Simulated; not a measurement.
# AuRe2, a composed functional: a self-consistent calculation at fixed positions

Program: an electronic-structure code (development build), plane waves with its own PAW datasets. The cell is a known structure type with other elements put in, then strained and with its atoms displaced. It was generated, and needn't be a real material.

## Input

Lengths are in Å, energies in eV and positions fractional. Keys for the starting density, mixing and convergence are left out.

```yaml
crystal:
  lattice:
    - [0.065018, 3.082225, 3.000818]
    - [3.056113, 0.071828, 2.994008]
    - [3.103051, 3.122352, 0.02489]
  atoms:
    - { symbol: Au, position: [0.001394, 0.993273, 0.005897] }
    - { symbol: Re, position: [0.23343, 0.251898, 0.260217] }
    - { symbol: Re, position: [0.744051, 0.743866, 0.749013] }
kpoints:
  mp_grid: { grid: [5, 5, 5], shift: [0.5, 0.5, 0.5] }
magnetization:
  spin_polarized: false
scf:
  occupations: { method: fermi_dirac, width: 0.0781 }
  lower_state_search: "off"
hamiltonian:
  pseudopotentials: { kind: paw }
  xc:
    exchange: { pbe: { weight: 1.0, kappa: 0.528, mu: 0.1976 } }
    correlation: pbe
basis:
  ecutwfc: 420
```

## Result

- Free energy: -34748.4586 eV per cell, -11582.8195 eV per atom (its zero depends on the PAW datasets)
- Energy extrapolated to zero smearing: -34748.4021 eV per cell
- Valence electrons: 49
- k-points at the start of the run: 63
- Spin: not polarised

Electrons near each atom are the smooth valence density's integral over a sphere (radii in Å: Au 1.40, Re 1.40). The spheres may overlap, only waves up to 11 Å⁻¹ are summed, and the values aren't ionic charges.

| Atom | Electrons |
|---|---|
| Au 1 | 18.45 |
| Re 2 | 13.50 |
| Re 3 | 13.50 |

Long-wave Fourier components of the smooth valence density, as its integral over the cell times exp(-iG·r), in electrons:

| h k l | d, Å | Re | Im |
|---|---|---|---|
| 1 1 1 | 3.562 | 13.8 | -0.02 |
| 0 0 1 | 3.523 | 12.4 | -0.47 |
| 1 0 0 | 3.464 | 13.6 | -0.07 |
| 0 1 0 | 3.454 | 12.5 | 0.54 |
| 1 0 1 | 3.065 | -4.80 | -1.25 |
| 0 1 1 | 3.046 | -4.73 | 0.32 |
| 1 1 0 | 2.985 | -4.56 | -0.98 |
| 1 1 2 | 2.201 | 18.8 | -0.05 |
| 2 1 1 | 2.149 | 18.1 | 1.19 |
| 1 2 1 | 2.138 | 17.9 | 0.99 |
| 0 1 -1 | 2.127 | 17.8 | 1.04 |
| 1 0 -1 | 2.126 | 17.7 | 1.22 |
| 1 -1 0 | 2.122 | 17.7 | 0.18 |
| 2 1 2 | 1.868 | 5.82 | -0.34 |

This state isn't known to be the ground state.
